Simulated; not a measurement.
# Na6Ni2O6, r2SCAN: a self-consistent calculation at fixed positions

Program: an electronic-structure code (development build), plane waves with its own PAW datasets. The cell is a known structure type with other elements put in, at an estimated volume. It was generated, and needn't be a real material.

## Input

Lengths are in Å, energies in eV and positions fractional. Keys for the starting density, mixing and convergence are left out.

```yaml
crystal:
  lattice:
    - [5.730531, 0.0, 0.0]
    - [0.489171, 5.865858, 0.0]
    - [0.079855, 2.730999, 5.727633]
  atoms:
    - { symbol: Na, position: [0.4366, 0.2585, 0.7445] }
    - { symbol: Na, position: [0.5634, 0.7415, 0.2555] }
    - { symbol: Ni, position: [0.359, 0.1907, 0.3115], spin: 2.0 }
    - { symbol: Ni, position: [0.641, 0.8093, 0.6885], spin: 2.0 }
    - { symbol: Na, position: [0.8556, 0.2345, 0.0237] }
    - { symbol: Na, position: [0.1444, 0.7655, 0.9763] }
    - { symbol: O, position: [0.3075, 0.923, 0.6242] }
    - { symbol: O, position: [0.6925, 0.077, 0.3758] }
    - { symbol: O, position: [0.2556, 0.47, 0.3429] }
    - { symbol: O, position: [0.7444, 0.53, 0.6571] }
    - { symbol: O, position: [0.246, 0.1008, 0.0995] }
    - { symbol: O, position: [0.754, 0.8992, 0.9005] }
    - { symbol: Na, position: [0.0629, 0.7683, 0.4444] }
    - { symbol: Na, position: [0.9371, 0.2317, 0.5556] }
kpoints:
  mp_grid: { grid: [3, 4, 3], shift: [0.5, 0.0, 0.5] }
magnetization:
  spin_polarized: true
scf:
  occupations: { method: cold, width: 0.015 }
hamiltonian:
  pseudopotentials: { kind: paw }
  xc: r2scan
basis:
  ecutwfc: 500
```

## Result

- Free energy: -24037.3376 eV per cell, -1716.9527 eV per atom (its zero depends on the PAW datasets)
- Energy extrapolated to zero smearing: -24037.3376 eV per cell
- Valence electrons: 126
- k-points at the start of the run: 19
- Spin: collinear
- Total spin moment of the cell: about 6.0 μB

Electrons near each atom are the smooth valence density's integral over a sphere (radii in Å: Na 1.40, Ni 1.38, O 0.95). The spheres may overlap, only waves up to 11 Å⁻¹ are summed, and the values aren't ionic charges. The spin moments are the program's own, from other spheres that don't overlap.

| Atom | Electrons | Spin moment, μB |
|---|---|---|
| Na 1 | 8.36 | 0.00 |
| Na 2 | 8.36 | 0.00 |
| Ni 3 | 18.39 | 1.79 |
| Ni 4 | 18.39 | 1.79 |
| Na 5 | 8.45 | 0.00 |
| Na 6 | 8.45 | 0.00 |
| O 7 | 5.66 | 0.37 |
| O 8 | 5.66 | 0.37 |
| O 9 | 5.68 | 0.27 |
| O 10 | 5.68 | 0.27 |
| O 11 | 5.66 | 0.30 |
| O 12 | 5.66 | 0.30 |
| Na 13 | 8.41 | 0.00 |
| Na 14 | 8.41 | 0.00 |

Long-wave Fourier components of the smooth valence density, as its integral over the cell times exp(-iG·r), in electrons:

| h k l | d, Å | Re | Im |
|---|---|---|---|
| 0 0 1 | 5.728 | -17.2 | 0.00 |
| 1 0 0 | 5.709 | -14.8 | 0.00 |
| 0 1 0 | 5.295 | 22.3 | 0.00 |
| 0 1 1 | 5.146 | -16.2 | 0.00 |
| 1 0 -1 | 4.096 | 31.1 | 0.00 |
| 1 1 0 | 4.060 | -20.1 | 0.00 |
| 1 0 1 | 3.992 | -17.2 | 0.00 |
| 1 1 1 | 3.943 | 20.2 | 0.00 |
| 1 -1 0 | 3.725 | 7.08 | 0.00 |
| 1 -1 -1 | 3.712 | 2.39 | 0.00 |
| 0 1 -1 | 3.252 | 17.1 | 0.00 |
| 0 1 2 | 3.149 | 7.05 | 0.00 |
| 0 2 1 | 2.931 | -23.9 | 0.00 |
| 1 1 -1 | 2.912 | 2.98 | 0.00 |

This state isn't known to be the ground state.
